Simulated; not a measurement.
# BaYb2NiO5, PBE: a self-consistent calculation at fixed positions

Program: an electronic-structure code (development build), plane waves with its own PAW datasets. The cell is a slab in vacuum. It was generated, and needn't be a real material.

## Input

Lengths are in Å, energies in eV and positions fractional. Keys for the starting density, mixing and convergence are left out.

```yaml
crystal:
  lattice:
    - [6.641023, 0.0, 0.0]
    - [1.034273, -3.46761, 0.0]
    - [0.0, 0.0, 21.27712762]
  atoms:
    - { symbol: Ba, position: [0.162545, 0.431254, 0.47017409] }
    - { symbol: Yb, position: [0.602171, 0.726008, 0.39949001] }
    - { symbol: Yb, position: [0.688876, 0.185945, 0.53647188] }
    - { symbol: Ni, position: [0.371911, 0.857451, 0.58236756] }
    - { symbol: O, position: [0.804995, 0.101867, 0.44410839] }
    - { symbol: O, position: [0.029959, 0.050773, 0.56576484] }
    - { symbol: O, position: [0.510364, 0.787328, 0.494825] }
    - { symbol: O, position: [0.705918, 0.697122, 0.60050999] }
    - { symbol: O, position: [0.357076, 0.360926, 0.58267579] }
kpoints:
  mp_grid: { grid: [3, 5, 1], shift: [0.0, 0.0, 0.0] }
magnetization:
  spin_polarized: false
scf:
  occupations: { method: fermi_dirac }
  lower_state_search: "off"
hamiltonian:
  pseudopotentials: { kind: paw }
  xc: pbe
efield:
  axis: 3
  dipole_correction: true
basis:
  ecutwfc: 420
```

## Result

- Free energy: -42217.7830 eV per cell, -4690.8648 eV per atom (its zero depends on the PAW datasets)
- Energy extrapolated to zero smearing: -42217.5025 eV per cell
- Valence electrons: 106
- k-points at the start of the run: 8
- Spin: not polarised

Electrons near each atom are the smooth valence density's integral over a sphere (radii in Å: Ba 1.40, Yb 1.40, Ni 1.38, O 0.95). The spheres may overlap, only waves up to 11 Å⁻¹ are summed, and the values aren't ionic charges.

| Atom | Electrons |
|---|---|
| Ba 1 | 7.41 |
| Yb 2 | 22.17 |
| Yb 3 | 22.33 |
| Ni 4 | 18.13 |
| O 5 | 5.64 |
| O 6 | 5.45 |
| O 7 | 5.71 |
| O 8 | 5.47 |
| O 9 | 5.67 |

Long-wave Fourier components of the smooth valence density, as its integral over the cell times exp(-iG·r), in electrons:

| h k l | d, Å | Re | Im |
|---|---|---|---|
| 0 0 1 | 21.277 | -94.4 | 5.18 |
| 0 0 2 | 10.639 | 64.0 | -10.9 |
| 0 0 3 | 7.092 | -25.7 | 16.8 |
| 1 0 0 | 6.364 | -36.0 | 20.3 |
| 1 0 1 | 6.097 | 39.7 | -17.1 |
| 1 0 -1 | 6.097 | 21.8 | -19.3 |
| 1 0 2 | 5.461 | -31.1 | 12.5 |
| 1 0 -2 | 5.461 | -3.02 | 13.2 |
| 0 0 4 | 5.319 | -8.23 | -21.2 |
| 1 0 3 | 4.737 | 13.5 | -9.54 |
| 1 0 -3 | 4.737 | -12.4 | -3.83 |
| 0 0 5 | 4.255 | 29.0 | 22.5 |
| 1 0 4 | 4.081 | 6.72 | 9.81 |
| 1 0 -4 | 4.081 | 18.3 | -5.20 |

This state isn't known to be the ground state.
